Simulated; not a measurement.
# Ti4Ge2O8, PBE +U: a self-consistent calculation at fixed positions

Program: an electronic-structure code (development build), plane waves with its own PAW datasets. The cell is a known structure type with other elements put in, at an estimated volume. It was generated, and needn't be a real material.

## Input

Lengths are in Å, energies in eV and positions fractional. Keys for the starting density, mixing and convergence are left out.

```yaml
crystal:
  lattice:
    - [0.0, 4.05941086, 4.05941086]
    - [4.05941086, 0.0, 4.05941086]
    - [4.05941086, 4.05941086, 0.0]
  atoms:
    - { symbol: Ti, position: [0.0, 0.0, 0.0], spin: 1.0 }
    - { symbol: Ti, position: [0.5, 0.0, 0.0], spin: 1.0 }
    - { symbol: Ti, position: [0.0, 0.0, 0.5], spin: -1.0 }
    - { symbol: Ti, position: [0.0, 0.5, 0.0], spin: -1.0 }
    - { symbol: Ge, position: [0.625, 0.625, 0.625], spin: 0.0 }
    - { symbol: Ge, position: [0.375, 0.375, 0.375], spin: 0.0 }
    - { symbol: O, position: [0.7498, 0.7498, 0.2506], spin: 0.0 }
    - { symbol: O, position: [0.2502, 0.7494, 0.2502], spin: 0.0 }
    - { symbol: O, position: [0.7498, 0.7498, 0.7498], spin: 0.0 }
    - { symbol: O, position: [0.7494, 0.2502, 0.2502], spin: 0.0 }
    - { symbol: O, position: [0.7498, 0.2506, 0.7498], spin: 0.0 }
    - { symbol: O, position: [0.2502, 0.2502, 0.7494], spin: 0.0 }
    - { symbol: O, position: [0.2506, 0.7498, 0.7498], spin: 0.0 }
    - { symbol: O, position: [0.2502, 0.2502, 0.2502], spin: 0.0 }
kpoints:
  mp_grid: { grid: [4, 4, 4], shift: [0.0, 0.0, 0.0] }
magnetization:
  spin_polarized: true
scf:
  occupations: { method: fermi_dirac, width: 0.0872 }
hamiltonian:
  pseudopotentials: { kind: paw }
  xc: pbe
  hubbard:
    projectors: all-electron-ortho-atomic
    sites:
      - { species: Ti, l: d, u_eff: 3.67 }
      - { species: O, l: p, u_eff: 3.87 }
basis:
  ecutwfc: 420
```

## Result

- Free energy: -23112.2220 eV per cell, -1650.8730 eV per atom (its zero depends on the PAW datasets)
- Energy extrapolated to zero smearing: -23112.2214 eV per cell
- Valence electrons: 124
- k-points at the start of the run: 36 (the crystal's symmetry wasn't imposed)
- Spin: collinear
- Total spin moment of the cell: about 0.0 μB

Electrons near each atom are the smooth valence density's integral over a sphere (radii in Å: Ti 1.40, Ge 1.40, O 0.95). The spheres may overlap, only waves up to 11 Å⁻¹ are summed, and the values aren't ionic charges. The spin moments are the program's own, from other spheres that don't overlap.

| Atom | Electrons | Spin moment, μB |
|---|---|---|
| Ti 1 | 11.85 | 1.15 |
| Ti 2 | 11.87 | 1.20 |
| Ti 3 | 11.85 | -1.15 |
| Ti 4 | 11.87 | -1.20 |
| Ge 5 | 15.02 | 0.00 |
| Ge 6 | 15.02 | 0.00 |
| O 7 | 5.97 | -0.01 |
| O 8 | 5.97 | 0.00 |
| O 9 | 5.97 | 0.01 |
| O 10 | 5.97 | 0.00 |
| O 11 | 5.97 | 0.00 |
| O 12 | 5.97 | -0.01 |
| O 13 | 5.97 | 0.00 |
| O 14 | 5.97 | 0.01 |

Long-wave Fourier components of the smooth valence density, as its integral over the cell times exp(-iG·r), in electrons:

| h k l | d, Å | Re | Im |
|---|---|---|---|
| 0 0 1 | 4.687 | 2.80 | 0.00 |
| 0 1 0 | 4.687 | 2.78 | 0.00 |
| 1 0 0 | 4.687 | 2.78 | 0.00 |
| 1 1 1 | 4.687 | -2.80 | 0.00 |
| 1 1 0 | 4.059 | -0.08 | 0.00 |
| 0 1 -1 | 2.870 | 18.6 | 0.00 |
| 1 0 -1 | 2.870 | 18.5 | 0.00 |
| 1 1 2 | 2.870 | -18.6 | 0.00 |
| 1 2 1 | 2.870 | -18.5 | 0.00 |
| 1 -1 0 | 2.870 | 18.6 | 0.00 |
| 2 1 1 | 2.870 | -18.6 | 0.00 |
| 0 1 2 | 2.448 | 24.4 | 0.00 |
| 0 2 1 | 2.448 | 24.3 | 0.00 |
| 1 0 2 | 2.448 | 24.3 | 0.00 |

This state isn't known to be the ground state.
